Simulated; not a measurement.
# Au4Ca6, r2SCAN: a self-consistent calculation at fixed positions

Program: an electronic-structure code (development build), plane waves with its own PAW datasets. The cell is a known structure type with other elements put in, at an estimated volume. It was generated, and needn't be a real material.

## Input

Lengths are in Å, energies in eV and positions fractional. Keys for the starting density, mixing and convergence are left out.

```yaml
crystal:
  lattice:
    - [8.088072, 0.0, 0.0]
    - [0.0, 8.088072, 0.0]
    - [0.0, 0.0, 3.921094]
  atoms:
    - { symbol: Au, position: [0.63399, 0.13399, 0.0] }
    - { symbol: Au, position: [0.86601, 0.63399, 0.0] }
    - { symbol: Au, position: [0.36601, 0.86601, 0.0] }
    - { symbol: Au, position: [0.13399, 0.36601, 0.0] }
    - { symbol: Ca, position: [0.0, 0.0, 0.0] }
    - { symbol: Ca, position: [0.5, 0.5, 0.0] }
    - { symbol: Ca, position: [0.16226, 0.66226, 0.5] }
    - { symbol: Ca, position: [0.33774, 0.16226, 0.5] }
    - { symbol: Ca, position: [0.83774, 0.33774, 0.5] }
    - { symbol: Ca, position: [0.66226, 0.83774, 0.5] }
kpoints:
  mp_grid: { grid: [3, 3, 5], shift: [0.0, 0.0, 0.0] }
magnetization:
  spin_polarized: false
scf:
  occupations: { method: fermi_dirac }
  lower_state_search: "off"
hamiltonian:
  pseudopotentials: { kind: paw }
  xc: r2scan
basis:
  ecutwfc: 500
```

## Result

- Free energy: -63591.3196 eV per cell, -6359.1320 eV per atom (its zero depends on the PAW datasets)
- Energy extrapolated to zero smearing: -63591.2252 eV per cell
- Valence electrons: 136
- k-points at the start of the run: 9
- Spin: not polarised

Electrons near each atom are the smooth valence density's integral over a sphere (radii in Å: Au 1.40, Ca 1.40). The spheres may overlap, only waves up to 11 Å⁻¹ are summed, and the values aren't ionic charges.

| Atom | Electrons |
|---|---|
| Au 1 | 17.90 |
| Au 2 | 17.90 |
| Au 3 | 17.90 |
| Au 4 | 17.90 |
| Ca 5 | 8.43 |
| Ca 6 | 8.43 |
| Ca 7 | 8.45 |
| Ca 8 | 8.45 |
| Ca 9 | 8.45 |
| Ca 10 | 8.45 |

Long-wave Fourier components of the smooth valence density, as its integral over the cell times exp(-iG·r), in electrons:

| h k l | d, Å | Re | Im |
|---|---|---|---|
| 1 1 0 | 5.719 | -22.1 | 0.00 |
| 1 -1 0 | 5.719 | -22.1 | 0.00 |
| 0 2 0 | 4.044 | -5.40 | 0.00 |
| 2 0 0 | 4.044 | -5.40 | 0.00 |
| 0 0 1 | 3.921 | 43.4 | 0.00 |
| 1 2 0 | 3.617 | 20.7 | 0.00 |
| 1 -2 0 | 3.617 | -20.7 | 0.00 |
| 2 1 0 | 3.617 | -20.7 | 0.00 |
| 2 -1 0 | 3.617 | 20.7 | 0.00 |
| 1 1 1 | 3.234 | -3.83 | 0.00 |
| 1 1 -1 | 3.234 | -3.83 | 0.00 |
| 1 -1 1 | 3.234 | -3.83 | 0.00 |
| 1 -1 -1 | 3.234 | -3.83 | 0.00 |
| 2 2 0 | 2.860 | 15.6 | 0.00 |

This state isn't known to be the ground state.
